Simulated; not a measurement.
# Cr2Cu4O8, PBE +U: a self-consistent calculation at fixed positions

Program: an electronic-structure code (development build), plane waves with its own PAW datasets. The cell is a known structure type with other elements put in, at an estimated volume. It was generated, and needn't be a real material.

## Input

Lengths are in Å, energies in eV and positions fractional. Keys for the starting density, mixing and convergence are left out.

```yaml
crystal:
  lattice:
    - [-3.03254734, 3.03254734, 3.91363435]
    - [3.03254734, -3.03254734, 3.91363435]
    - [3.03254734, 3.03254734, -3.91363435]
  atoms:
    - { symbol: Cr, position: [0.625, 0.375, 0.25] }
    - { symbol: Cr, position: [0.375, 0.625, 0.75] }
    - { symbol: Cu, position: [0.0, 0.0, 0.0] }
    - { symbol: Cu, position: [0.0, 0.5, 0.0] }
    - { symbol: Cu, position: [0.5, 0.0, 0.5] }
    - { symbol: Cu, position: [0.0, 0.0, 0.5] }
    - { symbol: O, position: [0.78867, 0.25374, 0.53493] }
    - { symbol: O, position: [0.25374, 0.21881, 0.46507] }
    - { symbol: O, position: [0.21881, 0.25374, 0.96507] }
    - { symbol: O, position: [0.25374, 0.78867, 0.03493] }
    - { symbol: O, position: [0.21133, 0.74626, 0.46507] }
    - { symbol: O, position: [0.74626, 0.21133, 0.96507] }
    - { symbol: O, position: [0.78119, 0.74626, 0.03493] }
    - { symbol: O, position: [0.74626, 0.78119, 0.53493] }
kpoints:
  mp_grid: { grid: [4, 4, 4], shift: [0.0, 0.0, 0.0] }
magnetization:
  spin_polarized: true
scf:
  occupations: { method: methfessel_paxton, width: 0.0978 }
hamiltonian:
  pseudopotentials: { kind: paw }
  xc: pbe
  hubbard:
    projectors: all-electron-ortho-atomic
    sites:
      - { species: Cr, l: d, u_eff: 3.41 }
      - { species: Cu, l: d, u_eff: 3.87 }
basis:
  ecutwfc: 420
```

## Result

- Free energy: -37779.2224 eV per cell, -2698.5159 eV per atom (its zero depends on the PAW datasets)
- Energy extrapolated to zero smearing: -37779.2215 eV per cell
- Valence electrons: 152
- k-points at the start of the run: 36 (the crystal's symmetry wasn't imposed)
- Spin: collinear
- Total spin moment of the cell: about 0.0 μB

Electrons near each atom are the smooth valence density's integral over a sphere (radii in Å: Cr 1.40, Cu 1.40, O 0.95). The spheres may overlap, only waves up to 11 Å⁻¹ are summed, and the values aren't ionic charges. The spin moments are the program's own, from other spheres that don't overlap.

| Atom | Electrons | Spin moment, μB |
|---|---|---|
| Cr 1 | 13.54 | 2.59 |
| Cr 2 | 13.54 | 2.59 |
| Cu 3 | 19.20 | -0.76 |
| Cu 4 | 19.20 | -0.76 |
| Cu 5 | 19.20 | -0.76 |
| Cu 6 | 19.20 | -0.76 |
| O 7 | 5.66 | -0.41 |
| O 8 | 5.66 | -0.41 |
| O 9 | 5.66 | -0.41 |
| O 10 | 5.66 | -0.41 |
| O 11 | 5.66 | -0.41 |
| O 12 | 5.66 | -0.41 |
| O 13 | 5.66 | -0.41 |
| O 14 | 5.66 | -0.41 |

Long-wave Fourier components of the smooth valence density, as its integral over the cell times exp(-iG·r), in electrons:

| h k l | d, Å | Re | Im |
|---|---|---|---|
| 0 1 0 | 4.794 | 21.4 | 0.00 |
| 0 1 -1 | 4.794 | -21.4 | 0.00 |
| 1 0 0 | 4.794 | 21.4 | 0.00 |
| 1 0 -1 | 4.794 | 21.4 | 0.00 |
| 1 -1 1 | 3.033 | -20.3 | 0.00 |
| 1 -1 -1 | 3.033 | 20.3 | 0.00 |
| 0 2 -1 | 2.891 | -17.7 | 0.00 |
| 1 1 0 | 2.891 | 17.7 | 0.00 |
| 1 1 -2 | 2.891 | -17.7 | 0.00 |
| 2 0 -1 | 2.891 | 17.7 | 0.00 |
| 0 1 1 | 2.563 | -34.8 | 0.00 |
| 0 1 -2 | 2.563 | 34.8 | 0.00 |
| 1 0 1 | 2.563 | 34.8 | 0.00 |
| 1 -2 1 | 2.563 | 34.8 | 0.00 |

This state isn't known to be the ground state.
